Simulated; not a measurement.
# Li4Si2Ba2, a composed functional: a self-consistent calculation at fixed positions

Program: an electronic-structure code (development build), plane waves with its own PAW datasets. The cell is strained, with displaced atoms. It was generated, and needn't be a real material.

## Input

Lengths are in Å, energies in eV and positions fractional. Keys for the starting density, mixing and convergence are left out.

```yaml
crystal:
  lattice:
    - [4.824402, -0.015409, 0.016396]
    - [-0.021944, 6.925131, 0.000161]
    - [0.021619, 0.000149, 6.377248]
  atoms:
    - { symbol: Li, position: [0.016923, 0.227081, 0.583783] }
    - { symbol: Li, position: [0.970166, 0.711472, 0.598351] }
    - { symbol: Li, position: [0.475196, 0.276291, 0.467225] }
    - { symbol: Li, position: [0.492673, 0.709013, 0.43035] }
    - { symbol: Si, position: [0.038255, 0.499974, 0.304081] }
    - { symbol: Si, position: [0.489883, 0.021259, 0.685256] }
    - { symbol: Ba, position: [0.119736, 0.973844, 0.092899] }
    - { symbol: Ba, position: [0.45186, 0.51539, 0.893643] }
kpoints:
  mp_grid: { grid: [2, 2, 2], shift: [0, 0, 0] }
magnetization:
  spin_polarized: false
scf:
  occupations: { method: fermi_dirac, width: 0.0293 }
hamiltonian:
  pseudopotentials: { kind: paw }
  xc: { exchange: pbesol, correlation: pbesol, exx: { coeff: 0.405 } }
basis:
  ecutwfc: 420
```

## Result

The hybrid ran on the mesh above. Its free energy and density were then corrected to a 4×3×3 mesh, by adding the change that a PBEsol run showed between the two meshes.

- Free energy: -13891.9527 eV per cell, -1736.4941 eV per atom (its zero depends on the PAW datasets)
- Valence electrons: 40
- k-points at the start of the run: 8
- Spin: not polarised

Electrons near each atom are the smooth valence density's integral over a sphere (radii in Å: Li 1.40, Si 1.40, Ba 1.40). The spheres may overlap, only waves up to 11 Å⁻¹ are summed, and the values aren't ionic charges.

| Atom | Electrons |
|---|---|
| Li 1 | 2.67 |
| Li 2 | 2.68 |
| Li 3 | 2.85 |
| Li 4 | 2.66 |
| Si 5 | 3.07 |
| Si 6 | 3.10 |
| Ba 7 | 7.33 |
| Ba 8 | 7.34 |

Long-wave Fourier components of the smooth valence density, as the integral over the cell of the density times exp(-iG·r), in electrons:

| h k l | d, Å | Re | Im |
|---|---|---|---|
| 0 1 0 | 6.925 | -1.36 | 1.43 |
| 0 0 1 | 6.377 | 0.47 | 1.56 |
| 1 0 0 | 4.824 | -1.52 | -7.22 |
| 0 1 1 | 4.691 | 2.03 | -0.06 |
| 0 1 -1 | 4.691 | 0.29 | 3.57 |
| 1 -1 0 | 3.970 | 5.26 | -1.95 |
| 1 1 0 | 3.947 | 5.04 | -1.21 |
| 1 0 1 | 3.860 | -1.61 | -8.60 |
| 1 0 -1 | 3.835 | 1.36 | 1.62 |
| 0 2 0 | 3.462 | 4.17 | -1.70 |
| 1 -1 1 | 3.379 | 3.27 | -0.54 |
| 1 1 1 | 3.364 | 5.27 | -1.51 |
| 1 -1 -1 | 3.362 | 6.37 | -2.27 |
| 1 1 -1 | 3.348 | 8.90 | -1.32 |

This state isn't known to be the ground state.
